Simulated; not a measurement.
# Fe2O10P2, r2SCAN: a self-consistent calculation at fixed positions

Program: an electronic-structure code (development build), plane waves with its own PAW datasets. The cell is a known structure type with other elements put in, at an estimated volume. It was generated, and needn't be a real material.

## Input

Lengths are in Å, energies in eV and positions fractional. Keys for the starting density, mixing and convergence are left out.

```yaml
crystal:
  lattice:
    - [6.23302863, 0.0, 0.0]
    - [0.0, 6.23302863, 0.0]
    - [0.0, 0.0, 4.00769835]
  atoms:
    - { symbol: Fe, position: [0.25, 0.25, 0.7816] }
    - { symbol: Fe, position: [0.75, 0.75, 0.2184] }
    - { symbol: O, position: [0.25, 0.25, 0.2058] }
    - { symbol: O, position: [0.75, 0.75, 0.7942] }
    - { symbol: P, position: [0.25, 0.75, 0.5] }
    - { symbol: P, position: [0.75, 0.25, 0.5] }
    - { symbol: O, position: [0.7582, 0.4445, 0.2866] }
    - { symbol: O, position: [0.0555, 0.7582, 0.2866] }
    - { symbol: O, position: [0.7418, 0.0555, 0.2866] }
    - { symbol: O, position: [0.4445, 0.7418, 0.2866] }
    - { symbol: O, position: [0.2418, 0.5555, 0.7134] }
    - { symbol: O, position: [0.9445, 0.2418, 0.7134] }
    - { symbol: O, position: [0.2582, 0.9445, 0.7134] }
    - { symbol: O, position: [0.5555, 0.2582, 0.7134] }
kpoints:
  mp_grid: { grid: [3, 3, 5], shift: [0.0, 0.0, 0.0] }
magnetization:
  spin_polarized: false
scf:
  occupations: { method: tetrahedron }
  lower_state_search: "off"
hamiltonian:
  pseudopotentials: { kind: paw }
  xc: r2scan
basis:
  ecutwfc: 500
```

## Result

- Free energy: -16167.6672 eV per cell, -1154.8334 eV per atom (its zero depends on the PAW datasets)
- Valence electrons: 102
- k-points at the start of the run: 9
- Spin: not polarised

Electrons near each atom are the smooth valence density's integral over a sphere (radii in Å: Fe 1.40, O 0.95, P 1.39). The spheres may overlap, only waves up to 11 Å⁻¹ are summed, and the values aren't ionic charges.

| Atom | Electrons |
|---|---|
| Fe 1 | 16.67 |
| Fe 2 | 16.67 |
| O 3 | 5.50 |
| O 4 | 5.50 |
| P 5 | 10.87 |
| P 6 | 10.87 |
| O 7 | 5.94 |
| O 8 | 5.94 |
| O 9 | 5.94 |
| O 10 | 5.94 |
| O 11 | 5.94 |
| O 12 | 5.94 |
| O 13 | 5.94 |
| O 14 | 5.94 |

Long-wave Fourier components of the smooth valence density, as its integral over the cell times exp(-iG·r), in electrons:

| h k l | d, Å | Re | Im |
|---|---|---|---|
| 1 1 0 | 4.407 | -16.6 | 0.00 |
| 1 -1 0 | 4.407 | 16.6 | 0.00 |
| 0 0 1 | 4.008 | -6.31 | 0.00 |
| 0 1 1 | 3.371 | 26.4 | 0.00 |
| 0 1 -1 | 3.371 | -26.4 | 0.00 |
| 1 0 1 | 3.371 | 26.4 | 0.00 |
| 1 0 -1 | 3.371 | -26.4 | 0.00 |
| 0 2 0 | 3.116 | -38.8 | 0.00 |
| 2 0 0 | 3.116 | -38.8 | 0.00 |
| 1 1 1 | 2.965 | -12.5 | 0.00 |
| 1 1 -1 | 2.965 | -12.5 | 0.00 |
| 1 -1 1 | 2.965 | 12.5 | 0.00 |
| 1 -1 -1 | 2.965 | 12.5 | 0.00 |
| 0 2 1 | 2.460 | -3.49 | 0.00 |

This state isn't known to be the ground state.
